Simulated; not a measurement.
# Tm7Hg7, PBE: a self-consistent calculation at fixed positions

Program: an electronic-structure code (development build), plane waves with its own PAW datasets. The cell is a slab in vacuum. It was generated, and needn't be a real material.

## Input

Lengths are in Å, energies in eV and positions fractional. Keys for the starting density, mixing and convergence are left out.

```yaml
crystal:
  lattice:
    - [3.612092, 0.0, 0.0]
    - [0.024094, -3.534095, 0.0]
    - [0.0, 0.0, 35.810292]
  atoms:
    - { symbol: Tm, position: [0.533233, 0.504718, 0.028254] }
    - { symbol: Tm, position: [0.52252, 0.542399, 0.122491] }
    - { symbol: Tm, position: [0.515486, 0.425331, 0.217822] }
    - { symbol: Tm, position: [0.471383, 0.563224, 0.320405] }
    - { symbol: Tm, position: [0.498195, 0.508269, 0.426062] }
    - { symbol: Tm, position: [0.435602, 0.474479, 0.53041] }
    - { symbol: Tm, position: [0.510539, 0.477393, 0.624944] }
    - { symbol: Hg, position: [0.060087, 0.977722, 0.07709] }
    - { symbol: Hg, position: [0.982266, 0.987573, 0.182488] }
    - { symbol: Hg, position: [0.042482, 0.003759, 0.278214] }
    - { symbol: Hg, position: [0.021738, 0.109631, 0.379068] }
    - { symbol: Hg, position: [0.975425, 0.048835, 0.473192] }
    - { symbol: Hg, position: [0.977272, 0.986717, 0.582967] }
    - { symbol: Hg, position: [0.936477, 0.961212, 0.683326] }
kpoints:
  mp_grid: { grid: [5, 5, 1], shift: [0.5, 0.5, 0.0] }
magnetization:
  spin_polarized: false
scf:
  occupations: { method: fermi_dirac }
  lower_state_search: "off"
hamiltonian:
  pseudopotentials: { kind: paw }
  xc: pbe
basis:
  ecutwfc: 420
```

## Result

- Free energy: -187077.5851 eV per cell, -13362.6846 eV per atom (its zero depends on the PAW datasets)
- Energy extrapolated to zero smearing: -187076.3253 eV per cell
- Valence electrons: 301
- k-points at the start of the run: 13
- Spin: not polarised

Electrons near each atom are the smooth valence density's integral over a sphere (radii in Å: Tm 1.40, Hg 1.40). The spheres may overlap, only waves up to 11 Å⁻¹ are summed, and the values aren't ionic charges.

| Atom | Electrons |
|---|---|
| Tm 1 | 20.90 |
| Tm 2 | 20.96 |
| Tm 3 | 21.08 |
| Tm 4 | 21.00 |
| Tm 5 | 21.01 |
| Tm 6 | 20.91 |
| Tm 7 | 20.98 |
| Hg 8 | 18.85 |
| Hg 9 | 18.87 |
| Hg 10 | 18.80 |
| Hg 11 | 18.74 |
| Hg 12 | 18.75 |
| Hg 13 | 18.83 |
| Hg 14 | 18.54 |

Long-wave Fourier components of the smooth valence density, as the integral over the cell of the density times exp(-iG·r), in electrons:

| h k l | d, Å | Re | Im |
|---|---|---|---|
| 0 0 1 | 35.810 | -62.6 | -88.9 |
| 0 0 2 | 17.905 | 17.4 | -64.6 |
| 0 0 3 | 11.937 | 13.7 | -5.77 |
| 0 0 4 | 8.953 | -16.8 | -10.6 |
| 0 0 5 | 7.162 | 5.29 | -30.7 |
| 0 0 6 | 5.968 | 0.12 | -9.94 |
| 0 0 7 | 5.116 | 0.06 | -13.1 |
| 0 0 8 | 4.476 | -22.7 | -5.59 |
| 0 0 9 | 3.979 | 9.58 | 9.71 |
| 1 0 0 | 3.612 | -22.1 | -0.90 |
| 1 0 1 | 3.594 | -18.6 | 18.9 |
| 1 0 -1 | 3.594 | 1.86 | -9.14 |
| 0 0 10 | 3.581 | 32.0 | -23.6 |
| 1 0 2 | 3.541 | -6.35 | 2.27 |

This state isn't known to be the ground state. Spin polarisation was switched off, and a magnetic state may lie much lower.
